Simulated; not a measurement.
# Ni4Sb4S4, a composed functional +U: a self-consistent calculation at fixed positions

Program: an electronic-structure code (development build), plane waves with its own PAW datasets. The cell is strained, with displaced atoms. It was generated, and needn't be a real material.

## Input

Lengths are in Å, energies in eV and positions fractional. Keys for the starting density, mixing and convergence are left out.

```yaml
crystal:
  lattice:
    - [6.086778, -0.21198, -0.065703]
    - [-0.21198, 6.02499, 0.024715]
    - [-0.065703, 0.024715, 5.915087]
  atoms:
    - { symbol: Ni, position: [0.990176, 0.995201, 0.934238] }
    - { symbol: Ni, position: [0.538527, 0.015484, 0.49444] }
    - { symbol: Ni, position: [0.49692, 0.532351, 2.0e-05] }
    - { symbol: Ni, position: [0.975688, 0.497383, 0.538669] }
    - { symbol: Sb, position: [0.39936, 0.116831, 0.913444] }
    - { symbol: Sb, position: [0.118298, 0.885997, 0.409607] }
    - { symbol: Sb, position: [0.844544, 0.345815, 0.10038] }
    - { symbol: Sb, position: [0.615421, 0.637711, 0.614962] }
    - { symbol: S, position: [0.390521, 0.413957, 0.395723] }
    - { symbol: S, position: [0.189964, 0.662596, 0.914169] }
    - { symbol: S, position: [0.907842, 0.077443, 0.596201] }
    - { symbol: S, position: [0.573177, 0.875055, 0.092524] }
kpoints:
  mp_grid: { grid: [3, 3, 3], shift: [0.5, 0.5, 0.5] }
magnetization:
  spin_polarized: false
scf:
  occupations: { method: fermi_dirac }
  lower_state_search: "off"
hamiltonian:
  pseudopotentials: { kind: paw }
  xc: { exchange: slater, correlation: pbe }
  hubbard:
    projectors: all-electron-ortho-atomic
    sites: [{ species: Ni, l: d, u_eff: 1.94 }]
basis:
  ecutwfc: 420
```

## Result

- Free energy: -51492.0237 eV per cell, -4291.0020 eV per atom (its zero depends on the PAW datasets)
- Energy extrapolated to zero smearing: -51491.9192 eV per cell
- Valence electrons: 156
- k-points at the start of the run: 14
- Spin: not polarised

Electrons near each atom are the smooth valence density's integral over a sphere (radii in Å: Ni 1.38, Sb 1.40, S 1.32). The spheres may overlap, only waves up to 11 Å⁻¹ are summed, and the values aren't ionic charges.

| Atom | Electrons |
|---|---|
| Ni 1 | 17.87 |
| Ni 2 | 17.71 |
| Ni 3 | 18.27 |
| Ni 4 | 17.53 |
| Sb 5 | 13.40 |
| Sb 6 | 13.34 |
| Sb 7 | 12.97 |
| Sb 8 | 13.36 |
| S 9 | 5.31 |
| S 10 | 5.28 |
| S 11 | 5.72 |
| S 12 | 5.62 |

Eigenvalues of the Hubbard occupation matrices (for one spin):

- Ni 1 3d: 0.80 0.83 0.94 0.94 0.95
- Ni 2 3d: 0.78 0.82 0.95 0.95 0.96
- Ni 3 3d: 0.79 0.82 0.94 0.94 0.95
- Ni 4 3d: 0.80 0.81 0.94 0.95 0.96

Long-wave Fourier components of the smooth valence density, as its integral over the cell times exp(-iG·r), in electrons:

| h k l | d, Å | Re | Im |
|---|---|---|---|
| 1 0 0 | 6.074 | -5.27 | 7.29 |
| 0 1 0 | 6.014 | 4.84 | 3.82 |
| 0 0 1 | 5.914 | 0.32 | 10.4 |
| 1 -1 0 | 4.431 | -0.53 | -8.19 |
| 1 0 -1 | 4.284 | -5.61 | -2.79 |
| 0 1 1 | 4.232 | -4.40 | -10.6 |
| 0 1 -1 | 4.202 | 3.09 | -14.8 |
| 1 0 1 | 4.193 | -7.18 | -5.74 |
| 1 1 0 | 4.132 | 8.31 | -13.4 |
| 1 -1 -1 | 3.582 | 31.4 | -8.85 |
| 1 -1 1 | 3.511 | 29.8 | 14.2 |
| 1 1 -1 | 3.403 | 36.5 | 1.92 |
| 1 1 1 | 3.372 | 37.4 | -9.99 |
| 2 0 0 | 3.037 | 54.8 | 0.09 |

This state isn't known to be the ground state.
